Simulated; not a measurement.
# TiHgF3, a composed functional: a self-consistent calculation at fixed positions

Program: an electronic-structure code (development build), plane waves with its own PAW datasets. The cell is a known structure type with other elements put in, then strained and with its atoms displaced. It was generated, and needn't be a real material.

## Input

Lengths are in Å, energies in eV and positions fractional. Keys for the starting density, mixing and convergence are left out.

```yaml
crystal:
  lattice:
    - [4.004628, -0.000125, 0.000629]
    - [-0.000125, 4.002364, 0.001026]
    - [0.000629, 0.001026, 4.006272]
  atoms:
    - { symbol: Ti, position: [0.964395, 0.985092, 0.997383], spin: 1.0 }
    - { symbol: Hg, position: [0.492409, 0.47287, 0.522836] }
    - { symbol: F, position: [0.944943, 0.432595, 0.468946] }
    - { symbol: F, position: [0.527703, 0.0212, 0.421552] }
    - { symbol: F, position: [0.571524, 0.462428, 0.980082] }
kpoints:
  mp_grid: { grid: [3, 3, 3], shift: [0, 0, 0] }
magnetization:
  spin_polarized: true
scf:
  occupations: { method: fermi_dirac, width: 0.0942 }
  lower_state_search: full
hamiltonian:
  pseudopotentials: { kind: paw }
  xc: { preset: r2scan0, exx: 0.257 }
basis:
  ecutwfc: 500
```

## Result

The hybrid ran on the mesh above. Its free energy and density were then corrected to a 5×5×5 mesh, by adding the change that an r2SCAN run showed between the two meshes.

- Free energy: -18749.4767 eV per cell, -3749.8953 eV per atom (its zero depends on the PAW datasets)
- Valence electrons: 53
- Spin: collinear
- Total spin moment of the cell: about 2.8 μB

Electrons near each atom are the smooth valence density's integral over a sphere (radii in Å: Ti 1.40, Hg 1.40, F 0.96). The spheres may overlap, only waves up to 11 Å⁻¹ are summed, and the values aren't ionic charges. The spin moments are the program's own, from other spheres that don't overlap.

| Atom | Electrons | Spin moment, μB |
|---|---|---|
| Ti 1 | 10.46 | 1.90 |
| Hg 2 | 19.80 | 0.01 |
| F 3 | 6.93 | 0.05 |
| F 4 | 6.91 | 0.05 |
| F 5 | 6.92 | 0.05 |

Long-wave Fourier components of the smooth valence density, as its integral over the cell times exp(-iG·r), in electrons:

| h k l | d, Å | Re | Im |
|---|---|---|---|
| 0 0 1 | 4.006 | -11.6 | -1.00 |
| 1 0 0 | 4.005 | -12.4 | 6.94 |
| 0 1 0 | 4.002 | -11.7 | -6.41 |
| 1 0 1 | 2.833 | 14.3 | 1.26 |
| 0 1 1 | 2.832 | 13.2 | 0.40 |
| 1 0 -1 | 2.832 | 13.0 | 2.54 |
| 1 -1 0 | 2.831 | 12.3 | -3.21 |
| 1 1 0 | 2.831 | 14.7 | 1.59 |
| 0 1 -1 | 2.831 | 14.1 | 7.96 |
| 1 1 1 | 2.312 | 7.71 | 5.49 |
| 1 -1 -1 | 2.312 | 7.72 | -6.53 |
| 1 -1 1 | 2.312 | 9.16 | 3.38 |
| 1 1 -1 | 2.311 | 8.10 | -4.06 |
| 0 0 2 | 2.003 | 22.6 | 3.76 |

This state isn't known to be the ground state. A hybrid can settle in a wrong state on a partly filled d or f shell, so these values are doubtful.
